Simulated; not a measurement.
# Ag3RuGe4Ca2, PBE: a self-consistent calculation at fixed positions

Program: an electronic-structure code (development build), plane waves with its own PAW datasets. The cell is a crystal's, with a point defect. It was generated, and needn't be a real material.

## Input

Lengths are in Å, energies in eV and positions fractional. Keys for the starting density, mixing and convergence are left out.

```yaml
crystal:
  lattice:
    - [0.018917, 8.572711, -0.051905]
    - [4.296659, 0.009458, 0.002248]
    - [2.150222, 2.180662, -5.383399]
  atoms:
    - { symbol: Ag, position: [0.378485, 0.257093, 0.495113] }
    - { symbol: Ru, position: [0.867889, 0.230883, 0.505649] }
    - { symbol: Ag, position: [0.125162, 0.73623, 0.482867] }
    - { symbol: Ag, position: [0.631579, 0.721615, 0.4911] }
    - { symbol: Ge, position: [0.170067, 0.425344, 0.224505] }
    - { symbol: Ge, position: [0.68291, 0.378444, 0.229264] }
    - { symbol: Ge, position: [0.31789, 0.619543, 0.766685] }
    - { symbol: Ge, position: [0.79914, 0.604016, 0.79955] }
    - { symbol: Ca, position: [0.996833, 0.013448, 0.982226] }
    - { symbol: Ca, position: [0.490906, 0.027141, 0.020917] }
kpoints:
  mp_grid: { grid: [3, 5, 4], shift: [0.0, 0.0, 0.0] }
magnetization:
  spin_polarized: false
scf:
  occupations: { method: fermi_dirac }
  lower_state_search: "off"
hamiltonian:
  pseudopotentials: { kind: paw }
  xc: pbe
basis:
  ecutwfc: 420
```

## Result

- Free energy: -49466.1260 eV per cell, -4946.6126 eV per atom (its zero depends on the PAW datasets)
- Energy extrapolated to zero smearing: -49466.0381 eV per cell
- Valence electrons: 149
- k-points at the start of the run: 31
- Spin: not polarised

Electrons near each atom are the smooth valence density's integral over a sphere (radii in Å: Ag 1.40, Ru 1.40, Ge 1.40, Ca 1.40). The spheres may overlap, only waves up to 11 Å⁻¹ are summed, and the values aren't ionic charges.

| Atom | Electrons |
|---|---|
| Ag 1 | 18.23 |
| Ru 2 | 15.00 |
| Ag 3 | 18.21 |
| Ag 4 | 18.26 |
| Ge 5 | 13.18 |
| Ge 6 | 13.25 |
| Ge 7 | 13.08 |
| Ge 8 | 13.13 |
| Ca 9 | 8.41 |
| Ca 10 | 8.43 |

Long-wave Fourier components of the smooth valence density, as its integral over the cell times exp(-iG·r), in electrons:

| h k l | d, Å | Re | Im |
|---|---|---|---|
| 1 0 0 | 7.929 | -2.81 | -0.18 |
| 1 0 1 | 5.529 | 2.41 | 2.40 |
| 0 0 1 | 5.371 | -38.7 | -3.26 |
| 2 0 1 | 3.998 | -24.5 | 1.39 |
| 0 1 0 | 3.991 | -24.5 | 2.63 |
| 0 1 1 | 3.988 | -13.8 | -1.85 |
| 2 0 0 | 3.964 | -17.7 | -4.75 |
| 1 0 -1 | 3.823 | 3.90 | 3.17 |
| 1 1 1 | 3.791 | 2.90 | -2.27 |
| 1 -1 0 | 3.779 | 0.41 | -2.91 |
| 1 1 0 | 3.383 | 2.44 | 3.94 |
| 1 -1 -1 | 3.371 | -2.31 | -4.78 |
| 2 1 1 | 3.041 | 2.39 | -5.22 |
| 2 -1 0 | 3.028 | 1.00 | 12.1 |

This state isn't known to be the ground state.
